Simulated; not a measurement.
# Dy2Sb4Ag2, a composed functional: a self-consistent calculation at fixed positions

Program: an electronic-structure code (development build), plane waves with its own PAW datasets. The cell is strained, with displaced atoms. It was generated, and needn't be a real material.

## Input

Lengths are in Å, energies in eV and positions fractional. Keys for the starting density, mixing and convergence are left out.

```yaml
crystal:
  lattice:
    - [4.109743, 0.07245, -0.018231]
    - [0.07245, 4.124142, -0.055764]
    - [-0.044682, -0.136672, 10.051745]
  atoms:
    - { symbol: Dy, position: [0.251952, 0.21874, 0.275148] }
    - { symbol: Dy, position: [0.742339, 0.71517, 0.737044] }
    - { symbol: Sb, position: [0.228875, 0.257613, 0.814399] }
    - { symbol: Sb, position: [0.764891, 0.728585, 0.191872] }
    - { symbol: Ag, position: [0.760378, 0.238947, 0.987215] }
    - { symbol: Ag, position: [0.244769, 0.744766, 0.006942] }
    - { symbol: Sb, position: [0.752514, 0.226993, 0.497345] }
    - { symbol: Sb, position: [0.210587, 0.759525, 0.500668] }
kpoints:
  mp_grid: { grid: [5, 5, 2], shift: [0.5, 0.0, 0.0] }
magnetization:
  spin_polarized: false
scf:
  occupations: { method: fermi_dirac }
  lower_state_search: "off"
hamiltonian:
  pseudopotentials: { kind: paw }
  xc:
    exchange: { pbe: { weight: 1.0, kappa: 0.707, mu: 0.1656 } }
    correlation: pbesol
basis:
  ecutwfc: 420
```

## Result

- Free energy: -61987.2887 eV per cell, -7748.4111 eV per atom (its zero depends on the PAW datasets)
- Energy extrapolated to zero smearing: -61986.5632 eV per cell
- Valence electrons: 138
- k-points at the start of the run: 26
- Spin: not polarised

Electrons near each atom are the smooth valence density's integral over a sphere (radii in Å: Dy 1.40, Sb 1.40, Ag 1.40). The spheres may overlap, only waves up to 11 Å⁻¹ are summed, and the values aren't ionic charges.

| Atom | Electrons |
|---|---|
| Dy 1 | 18.09 |
| Dy 2 | 18.07 |
| Sb 3 | 13.39 |
| Sb 4 | 13.32 |
| Ag 5 | 18.25 |
| Ag 6 | 18.23 |
| Sb 7 | 13.34 |
| Sb 8 | 13.34 |

Long-wave Fourier components of the smooth valence density, as its integral over the cell times exp(-iG·r), in electrons:

| h k l | d, Å | Re | Im |
|---|---|---|---|
| 0 0 1 | 10.049 | 14.2 | 0.45 |
| 0 0 2 | 5.024 | 6.82 | 4.64 |
| 0 1 0 | 4.121 | 0.44 | -0.05 |
| 1 0 0 | 4.108 | 5.94 | 0.33 |
| 0 1 -1 | 3.849 | 4.91 | 5.81 |
| 1 0 -1 | 3.813 | 10.9 | 0.48 |
| 1 0 1 | 3.792 | -11.5 | 0.30 |
| 0 1 1 | 3.777 | -9.90 | -4.42 |
| 0 0 3 | 3.350 | -0.75 | 1.06 |
| 0 1 -2 | 3.229 | -18.9 | -2.68 |
| 1 0 -2 | 3.193 | -12.6 | -1.32 |
| 1 0 2 | 3.167 | 18.4 | -0.43 |
| 0 1 2 | 3.145 | 26.5 | 1.37 |
| 1 1 0 | 2.962 | 0.45 | -3.07 |

This state isn't known to be the ground state.
